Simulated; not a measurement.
# Li4O8W2, r2SCAN: a self-consistent calculation at fixed positions

Program: an electronic-structure code (development build), plane waves with its own PAW datasets. The cell matches entry 1527546 of the Crystallography Open Database, at 1.020 times its volume per atom.

## Input

Lengths are in Å, energies in eV and positions fractional. Keys for the starting density, mixing and convergence are left out.

```yaml
crystal:
  lattice:
    - [4.90935, 2.997054, 0.0]
    - [4.90935, -2.997054, 0.0]
    - [0.050891, 0.0, -5.02738]
  atoms:
    - { symbol: Li, position: [0.652, 0.946, 0.754] }
    - { symbol: Li, position: [0.054, 0.348, 0.746] }
    - { symbol: Li, position: [0.348, 0.054, 0.246] }
    - { symbol: Li, position: [0.946, 0.652, 0.254] }
    - { symbol: O, position: [0.2683, 0.9843, 0.8779] }
    - { symbol: O, position: [0.0157, 0.7317, 0.6221] }
    - { symbol: O, position: [0.7317, 0.0157, 0.1221] }
    - { symbol: O, position: [0.9843, 0.2683, 0.3779] }
    - { symbol: W, position: [0.32837, 0.67163, 0.75] }
    - { symbol: W, position: [0.67163, 0.32837, 0.25] }
    - { symbol: O, position: [0.4929, 0.2925, 0.5585] }
    - { symbol: O, position: [0.7075, 0.5071, 0.9415] }
    - { symbol: O, position: [0.5071, 0.7075, 0.4415] }
    - { symbol: O, position: [0.2925, 0.4929, 0.0585] }
kpoints:
  mp_grid: { grid: [4, 4, 4], shift: [0.5, 0.5, 0.5] }
magnetization:
  spin_polarized: false
scf:
  occupations: { method: fermi_dirac, width: 0.0247 }
  lower_state_search: "off"
hamiltonian:
  pseudopotentials: { kind: paw }
  xc: r2scan
basis:
  ecutwfc: 500
```

## Result

- Free energy: -26176.7549 eV per cell, -1869.7682 eV per atom (its zero depends on the PAW datasets)
- Energy extrapolated to zero smearing: -26176.7549 eV per cell
- Valence electrons: 88
- k-points at the start of the run: 20
- Spin: not polarised

Electrons near each atom are the smooth valence density's integral over a sphere (radii in Å: Li 1.40, O 0.95, W 1.40). The spheres may overlap, only waves up to 11 Å⁻¹ are summed, and the values aren't ionic charges.

| Atom | Electrons |
|---|---|
| Li 1 | 3.24 |
| Li 2 | 3.24 |
| Li 3 | 3.24 |
| Li 4 | 3.24 |
| O 5 | 5.81 |
| O 6 | 5.81 |
| O 7 | 5.81 |
| O 8 | 5.81 |
| W 9 | 13.55 |
| W 10 | 13.55 |
| O 11 | 5.80 |
| O 12 | 5.80 |
| O 13 | 5.80 |
| O 14 | 5.80 |

Long-wave Fourier components of the smooth valence density, as the integral over the cell of the density times exp(-iG·r), in electrons:

| h k l | d, Å | Re | Im |
|---|---|---|---|
| 0 1 0 | 5.116 | -12.5 | 0.00 |
| 1 0 0 | 5.116 | -12.5 | 0.00 |
| 1 1 0 | 4.909 | 17.6 | 0.00 |
| 0 1 1 | 3.595 | -15.8 | 0.00 |
| 1 0 1 | 3.595 | 15.8 | 0.00 |
| 0 1 -1 | 3.576 | 18.3 | 0.00 |
| 1 0 -1 | 3.576 | -18.3 | 0.00 |
| 1 -1 0 | 2.997 | -8.27 | 0.00 |
| 1 2 0 | 2.873 | -11.6 | 0.00 |
| 2 1 0 | 2.873 | -11.6 | 0.00 |
| 1 -1 1 | 2.574 | 0.04 | 0.00 |
| 1 -1 -1 | 2.574 | -0.04 | 0.00 |
| 0 2 0 | 2.558 | -3.85 | 0.00 |
| 2 0 0 | 2.558 | -3.85 | 0.00 |

This state isn't known to be the ground state.
